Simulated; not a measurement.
# PtIO6H3, PBE: a self-consistent calculation at fixed positions

Program: an electronic-structure code (development build), plane waves with its own PAW datasets. The cell is a known structure type with other elements put in, then strained and with its atoms displaced. It was generated, and needn't be a real material.

## Input

Lengths are in Å, energies in eV and positions fractional. Keys for the starting density, mixing and convergence are left out.

```yaml
crystal:
  lattice:
    - [4.662763, 0.002157, -0.000531]
    - [2.271363, 4.625026, 0.000393]
    - [1.275145, 1.907994, 4.932977]
  atoms:
    - { symbol: Pt, position: [0.004435, 0.997906, 0.996973] }
    - { symbol: I, position: [0.521268, 0.52066, 0.482936] }
    - { symbol: O, position: [0.783045, 0.428833, 0.732532] }
    - { symbol: O, position: [0.543456, 0.889363, 0.320021] }
    - { symbol: O, position: [0.513045, 0.12502, 0.672023] }
    - { symbol: H, position: [0.695104, 0.126426, 0.704829] }
    - { symbol: O, position: [0.271741, 0.583424, 0.239105] }
    - { symbol: O, position: [0.875491, 0.339431, 0.268906] }
    - { symbol: H, position: [0.943892, 0.266188, 0.449335] }
    - { symbol: O, position: [0.170545, 0.666443, 0.705059] }
    - { symbol: H, position: [0.201526, 0.549171, 0.890806] }
kpoints:
  mp_grid: { grid: [4, 4, 4], shift: [0.5, 0.0, 0.5] }
magnetization:
  spin_polarized: false
scf:
  occupations: { method: methfessel_paxton, width: 0.2503 }
  lower_state_search: "off"
hamiltonian:
  pseudopotentials: { kind: paw }
  xc: pbe
basis:
  ecutwfc: 420
```

## Result

- Free energy: -23471.7474 eV per cell, -2133.7952 eV per atom (its zero depends on the PAW datasets)
- Energy extrapolated to zero smearing: -23471.7544 eV per cell
- Valence electrons: 74
- k-points at the start of the run: 32
- Spin: not polarised

Electrons near each atom are the smooth valence density's integral over a sphere (radii in Å: Pt 1.40, I 1.40, O 0.95, H 0.66). The spheres may overlap, only waves up to 11 Å⁻¹ are summed, and the values aren't ionic charges.

| Atom | Electrons |
|---|---|
| Pt 1 | 16.86 |
| I 2 | 17.46 |
| O 3 | 5.82 |
| O 4 | 5.74 |
| O 5 | 5.97 |
| H 6 | 1.32 |
| O 7 | 5.84 |
| O 8 | 5.90 |
| H 9 | 1.12 |
| O 10 | 5.97 |
| H 11 | 1.11 |

Long-wave Fourier components of the smooth valence density, as its integral over the cell times exp(-iG·r), in electrons:

| h k l | d, Å | Re | Im |
|---|---|---|---|
| 0 0 1 | 4.933 | -6.17 | -0.57 |
| 0 1 0 | 4.313 | -5.63 | 0.99 |
| 1 0 0 | 4.176 | -1.68 | 2.44 |
| 0 1 1 | 4.051 | 25.1 | 0.84 |
| 1 1 0 | 3.837 | 24.6 | -2.35 |
| 1 1 1 | 3.802 | -2.63 | 3.08 |
| 1 0 1 | 3.288 | 23.4 | -1.75 |
| 1 0 -1 | 3.095 | 24.6 | -4.64 |
| 0 1 -1 | 2.787 | 14.9 | -1.34 |
| 1 1 -1 | 2.591 | 8.62 | 1.92 |
| 0 1 2 | 2.579 | 5.78 | 0.96 |
| 1 1 2 | 2.560 | 21.5 | -2.06 |
| 1 2 1 | 2.553 | 9.70 | -0.03 |
| 1 -1 0 | 2.546 | -0.12 | 2.68 |

This state isn't known to be the ground state.
